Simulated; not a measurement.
# PbCrO3, a composed functional: a self-consistent calculation at fixed positions

Program: an electronic-structure code (development build), plane waves with its own PAW datasets. The cell is a known structure type with other elements put in, at an estimated volume. It was generated, and needn't be a real material.

## Input

Lengths are in Å, energies in eV and positions fractional. Keys for the starting density, mixing and convergence are left out.

```yaml
crystal:
  lattice:
    - [3.78749706, 0.0, 0.0]
    - [0.0, 3.78749706, 0.0]
    - [0.0, 0.0, 4.63058157]
  atoms:
    - { symbol: Pb, position: [0.0, 0.0, 0.0] }
    - { symbol: Cr, position: [0.5, 0.5, 0.5677], spin: 3.0 }
    - { symbol: O, position: [0.5, 0.5, 0.2087] }
    - { symbol: O, position: [0.5, 0.0, 0.6919] }
    - { symbol: O, position: [0.0, 0.5, 0.6919] }
kpoints:
  mp_grid: { grid: [3, 3, 2], shift: [0, 0, 0] }
magnetization:
  spin_polarized: true
scf:
  occupations: { method: fermi_dirac, width: 0.0468 }
hamiltonian:
  pseudopotentials: { kind: paw }
  xc:
    exchange: hjs_pbesol
    correlation: pbesol
    exx: { coeff: 0.231, omega: 0.262 }
basis:
  ecutwfc: 420
```

## Result

The hybrid ran on the mesh above. Its free energy and density were then corrected to a 5×5×4 mesh, by adding the change that a PBEsol run showed between the two meshes.

- Free energy: -16836.9583 eV per cell, -3367.3917 eV per atom (its zero depends on the PAW datasets)
- Valence electrons: 46
- Spin: collinear
- Total spin moment of the cell: about 2.0 μB

Electrons near each atom are the smooth valence density's integral over a sphere (radii in Å: Pb 1.40, Cr 1.40, O 0.95). The spheres may overlap, only waves up to 11 Å⁻¹ are summed, and the values aren't ionic charges. The spin moments are the program's own, from other spheres that don't overlap.

| Atom | Electrons | Spin moment, μB |
|---|---|---|
| Pb 1 | 11.92 | -0.01 |
| Cr 2 | 14.53 | 1.69 |
| O 3 | 5.68 | -0.14 |
| O 4 | 5.71 | -0.08 |
| O 5 | 5.71 | -0.08 |

Long-wave Fourier components of the smooth valence density, as the integral over the cell of the density times exp(-iG·r), in electrons:

| h k l | d, Å | Re | Im |
|---|---|---|---|
| 0 0 1 | 4.631 | -2.53 | 9.47 |
| 0 1 0 | 3.788 | -6.30 | 0.00 |
| 1 0 0 | 3.788 | -6.30 | 0.00 |
| 0 1 1 | 2.932 | 14.5 | 0.50 |
| 0 1 -1 | 2.932 | 14.5 | -0.50 |
| 1 0 1 | 2.932 | 14.5 | 0.50 |
| 1 0 -1 | 2.932 | 14.5 | -0.50 |
| 1 1 0 | 2.678 | 10.9 | 0.00 |
| 1 -1 0 | 2.678 | 10.9 | 0.00 |
| 1 1 1 | 2.318 | 2.03 | -7.20 |
| 1 1 -1 | 2.318 | 2.03 | 7.20 |
| 1 -1 1 | 2.318 | 2.03 | -7.21 |
| 1 -1 -1 | 2.318 | 2.03 | 7.21 |
| 0 0 2 | 2.315 | 1.90 | -12.4 |

This state isn't known to be the ground state. The atoms' spin moments are those before the correction to the finer mesh. A hybrid can settle in a wrong state on a partly filled d or f shell, so these values are doubtful.
